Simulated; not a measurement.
# Cu2MoCl6, r2SCAN +U: a self-consistent calculation at fixed positions

Program: an electronic-structure code (development build), plane waves with its own PAW datasets. The cell is a slab in vacuum. It was generated, and needn't be a real material.

## Input

Lengths are in Å, energies in eV and positions fractional. Keys for the starting density, mixing and convergence are left out.

```yaml
crystal:
  lattice:
    - [6.775618, 0.0, 0.0]
    - [3.290063, 5.819043, 0.0]
    - [0.0, 0.0, 21.27456665]
  atoms:
    - { symbol: Cu, position: [0.372412, 0.38764, 0.46031194] }
    - { symbol: Cu, position: [0.033021, 0.059311, 0.59480494] }
    - { symbol: Mo, position: [0.025874, 0.062817, 0.3995381] }
    - { symbol: Cl, position: [0.527177, 0.527045, 0.6004619] }
    - { symbol: Cl, position: [0.877814, 0.374468, 0.45560257] }
    - { symbol: Cl, position: [0.883766, 0.892225, 0.47437118] }
    - { symbol: Cl, position: [0.502707, 0.083282, 0.5933468] }
    - { symbol: Cl, position: [0.379081, 0.870075, 0.45497445] }
    - { symbol: Cl, position: [0.037235, 0.530352, 0.59214857] }
kpoints:
  mp_grid: { grid: [3, 3, 1], shift: [0.0, 0.5, 0.0] }
magnetization:
  spin_polarized: false
scf:
  occupations: { method: fermi_dirac }
  lower_state_search: "off"
hamiltonian:
  pseudopotentials: { kind: paw }
  xc: r2scan
  hubbard: { projectors: atomic, sites: [{ species: Cu, l: d, u_eff: 5.03 }] }
efield:
  axis: 3
  dipole_correction: true
  amplitude: -0.17
basis:
  ecutwfc: 500
```

## Result

- Free energy: -24725.3976 eV per cell, -2747.2664 eV per atom (its zero depends on the PAW datasets)
- Energy extrapolated to zero smearing: -24725.1345 eV per cell
- Valence electrons: 94
- k-points at the start of the run: 5
- Spin: not polarised

Electrons near each atom are the smooth valence density's integral over a sphere (radii in Å: Cu 1.40, Mo 1.40, Cl 1.28). The spheres may overlap, only waves up to 11 Å⁻¹ are summed, and the values aren't ionic charges.

| Atom | Electrons |
|---|---|
| Cu 1 | 17.72 |
| Cu 2 | 17.68 |
| Mo 3 | 12.54 |
| Cl 4 | 5.97 |
| Cl 5 | 6.26 |
| Cl 6 | 6.13 |
| Cl 7 | 5.97 |
| Cl 8 | 6.15 |
| Cl 9 | 5.99 |

Eigenvalues of the Hubbard occupation matrices (for one spin):

- Cu 1 3d: 1.00 1.00 1.00 1.00 1.00
- Cu 2 3d: 1.00 1.00 1.00 1.00 1.00

Long-wave Fourier components of the smooth valence density, as its integral over the cell times exp(-iG·r), in electrons:

| h k l | d, Å | Re | Im |
|---|---|---|---|
| 0 0 1 | 21.275 | -82.2 | 4.80 |
| 0 0 2 | 10.637 | 51.9 | -5.44 |
| 0 0 3 | 7.091 | -15.1 | -0.23 |
| 1 0 0 | 5.898 | 14.6 | -14.2 |
| 0 1 0 | 5.819 | 11.5 | -19.0 |
| 1 1 0 | 5.813 | 21.3 | -0.71 |
| 1 0 1 | 5.684 | -12.3 | 14.4 |
| 1 0 -1 | 5.684 | -9.47 | 11.3 |
| 0 1 1 | 5.613 | -8.92 | 18.1 |
| 0 1 -1 | 5.613 | -7.43 | 15.0 |
| 1 1 1 | 5.607 | -15.6 | -1.93 |
| 1 1 -1 | 5.607 | -19.3 | -1.01 |
| 0 0 4 | 5.319 | -15.2 | 11.2 |
| 1 0 2 | 5.158 | 4.26 | -13.4 |

This state isn't known to be the ground state.
